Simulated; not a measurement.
# Bi4Ni6S4, RPBE: a self-consistent calculation at fixed positions

Program: an electronic-structure code (development build), plane waves with its own PAW datasets. The cell is a known structure type with other elements put in, then strained and with its atoms displaced. It was generated, and needn't be a real material.

## Input

Lengths are in Å, energies in eV and positions fractional. Keys for the starting density, mixing and convergence are left out.

```yaml
crystal:
  lattice:
    - [-4.007769, 4.007097, 4.158759]
    - [3.999628, -3.943614, 4.087135]
    - [4.11377, 4.049615, -4.095276]
  atoms:
    - { symbol: Bi, position: [0.50611, 0.011532, 0.484937] }
    - { symbol: Bi, position: [0.018046, 0.017006, 0.011509] }
    - { symbol: Bi, position: [0.994971, 0.489305, 0.497618] }
    - { symbol: Bi, position: [0.488292, 0.501716, 0.004005] }
    - { symbol: Ni, position: [0.248172, 0.540259, 0.285791] }
    - { symbol: Ni, position: [0.74287, 0.964279, 0.212462] }
    - { symbol: Ni, position: [0.288098, 0.250746, 0.535181] }
    - { symbol: Ni, position: [0.218797, 0.756838, 0.974295] }
    - { symbol: Ni, position: [0.531797, 0.295727, 0.246413] }
    - { symbol: Ni, position: [0.956895, 0.220509, 0.748006] }
    - { symbol: S, position: [0.954884, 0.50505, 0.999745] }
    - { symbol: S, position: [0.99328, 0.951701, 0.493157] }
    - { symbol: S, position: [0.549783, 0.555862, 0.549883] }
    - { symbol: S, position: [0.496477, 0.992807, 0.946214] }
kpoints:
  mp_grid: { grid: [3, 3, 3], shift: [0.0, 0.0, 0.0] }
magnetization:
  spin_polarized: false
scf:
  occupations: { method: tetrahedron }
  lower_state_search: "off"
hamiltonian:
  pseudopotentials: { kind: paw }
  xc: rpbe
basis:
  ecutwfc: 420
```

## Result

- Free energy: -88342.4783 eV per cell, -6310.1770 eV per atom (its zero depends on the PAW datasets)
- Valence electrons: 192
- k-points at the start of the run: 14
- Spin: not polarised

Electrons near each atom are the smooth valence density's integral over a sphere (radii in Å: Bi 1.40, Ni 1.38, S 1.32). The spheres may overlap, only waves up to 11 Å⁻¹ are summed, and the values aren't ionic charges.

| Atom | Electrons |
|---|---|
| Bi 1 | 12.79 |
| Bi 2 | 12.76 |
| Bi 3 | 12.75 |
| Bi 4 | 12.79 |
| Ni 5 | 17.78 |
| Ni 6 | 17.84 |
| Ni 7 | 17.70 |
| Ni 8 | 17.78 |
| Ni 9 | 17.76 |
| Ni 10 | 17.79 |
| S 11 | 5.45 |
| S 12 | 5.39 |
| S 13 | 5.39 |
| S 14 | 5.39 |

Long-wave Fourier components of the smooth valence density, as its integral over the cell times exp(-iG·r), in electrons:

| h k l | d, Å | Re | Im |
|---|---|---|---|
| 1 0 0 | 5.807 | -1.54 | -23.1 |
| 0 0 1 | 5.792 | 0.52 | -25.6 |
| 1 0 -1 | 5.789 | 1.29 | -25.8 |
| 0 1 0 | 5.776 | -0.89 | -23.7 |
| 0 1 -1 | 5.717 | -0.92 | 23.8 |
| 1 -1 0 | 5.642 | -1.27 | 22.9 |
| 1 1 -1 | 4.123 | -1.23 | -1.45 |
| 1 -1 -1 | 4.056 | -1.22 | 0.78 |
| 1 -1 1 | 4.027 | -1.67 | -0.55 |
| 1 1 0 | 3.374 | 12.1 | 30.1 |
| 0 1 1 | 3.352 | 13.9 | 32.2 |
| 1 0 1 | 3.350 | 9.06 | 30.0 |
| 2 0 -1 | 3.349 | 13.9 | -31.4 |
| 1 1 -2 | 3.344 | -12.3 | -28.5 |

This state isn't known to be the ground state.
